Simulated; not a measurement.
# C5NSH5, a composed functional: a self-consistent calculation at fixed positions

Program: an electronic-structure code (development build), plane waves with its own PAW datasets. The system is an isolated atom, molecule or cluster in a periodic box.

## Input

Lengths are in Å, energies in eV and positions fractional. Keys for the starting density, mixing and convergence are left out.

```yaml
crystal:
  lattice:
    - [10.781439, 0.0, 0.0]
    - [0.0, 13.588104, 0.0]
    - [0.0, 0.0, 12.586325]
  atoms:
    - { symbol: C, position: [0.57299097, 0.615922183, 0.542204222] }
    - { symbol: C, position: [0.551125052, 0.629968573, 0.42970598] }
    - { symbol: "N", position: [0.500100321, 0.560047456, 0.368269838] }
    - { symbol: C, position: [0.45931832, 0.471910345, 0.412884736] }
    - { symbol: C, position: [0.469745723, 0.45898383, 0.521309449] }
    - { symbol: C, position: [0.528618537, 0.526357253, 0.583793713] }
    - { symbol: S, position: [0.384621849, 0.381765061, 0.329466862] }
    - { symbol: H, position: [0.615378151, 0.672259657, 0.586647481] }
    - { symbol: H, position: [0.588475954, 0.694822983, 0.393080725] }
    - { symbol: H, position: [0.440565316, 0.389518915, 0.55658956] }
    - { symbol: H, position: [0.540653597, 0.515723386, 0.670533138] }
    - { symbol: H, position: [0.395192499, 0.305177017, 0.400537233] }
kpoints:
  mp_grid: { grid: [1, 1, 1], shift: [0.0, 0.0, 0.0] }
magnetization:
  spin_polarized: false
scf:
  occupations: { method: fermi_dirac }
  lower_state_search: "off"
hamiltonian:
  pseudopotentials: { kind: paw }
  xc: { exchange: r2scan, correlation: pbe }
basis:
  ecutwfc: 500
```

## Result

- Free energy: -2628.6903 eV per cell, -219.0575 eV per atom (its zero depends on the PAW datasets)
- Energy extrapolated to zero smearing: -2628.6903 eV per cell
- Valence electrons: 36
- k-points at the start of the run: 1
- Spin: not polarised

Electrons near each atom are the smooth valence density's integral over a sphere (radii in Å: C 1.06, N 1.02, S 1.32, H 0.66). The spheres may overlap, only waves up to 11 Å⁻¹ are summed, and the values aren't ionic charges.

| Atom | Electrons |
|---|---|
| C 1 | 4.64 |
| C 2 | 4.74 |
| N 3 | 5.41 |
| C 4 | 4.62 |
| C 5 | 4.81 |
| C 6 | 4.70 |
| S 7 | 5.63 |
| H 8 | 0.92 |
| H 9 | 0.91 |
| H 10 | 0.88 |
| H 11 | 0.86 |
| H 12 | 0.74 |

Long-wave Fourier components of the smooth valence density, as its integral over the cell times exp(-iG·r), in electrons:

| h k l | d, Å | Re | Im |
|---|---|---|---|
| 0 1 0 | 13.588 | -28.8 | 2.68 |
| 0 0 1 | 12.586 | -27.4 | -8.47 |
| 1 0 0 | 10.781 | -31.4 | -1.41 |
| 0 1 1 | 9.234 | 19.8 | 2.46 |
| 0 1 -1 | 9.234 | 24.3 | -9.57 |
| 1 1 0 | 8.446 | 19.0 | -1.80 |
| 1 -1 0 | 8.446 | 31.9 | 4.45 |
| 1 0 1 | 8.188 | 20.1 | 6.50 |
| 1 0 -1 | 8.188 | 28.5 | -7.04 |
| 1 1 1 | 7.013 | -10.8 | 0.79 |
| 1 1 -1 | 7.013 | -19.4 | 5.88 |
| 1 -1 1 | 7.013 | -22.4 | -10.7 |
| 1 -1 -1 | 7.013 | -26.4 | 3.58 |
| 0 2 0 | 6.794 | 13.2 | -3.49 |

This state isn't known to be the ground state.
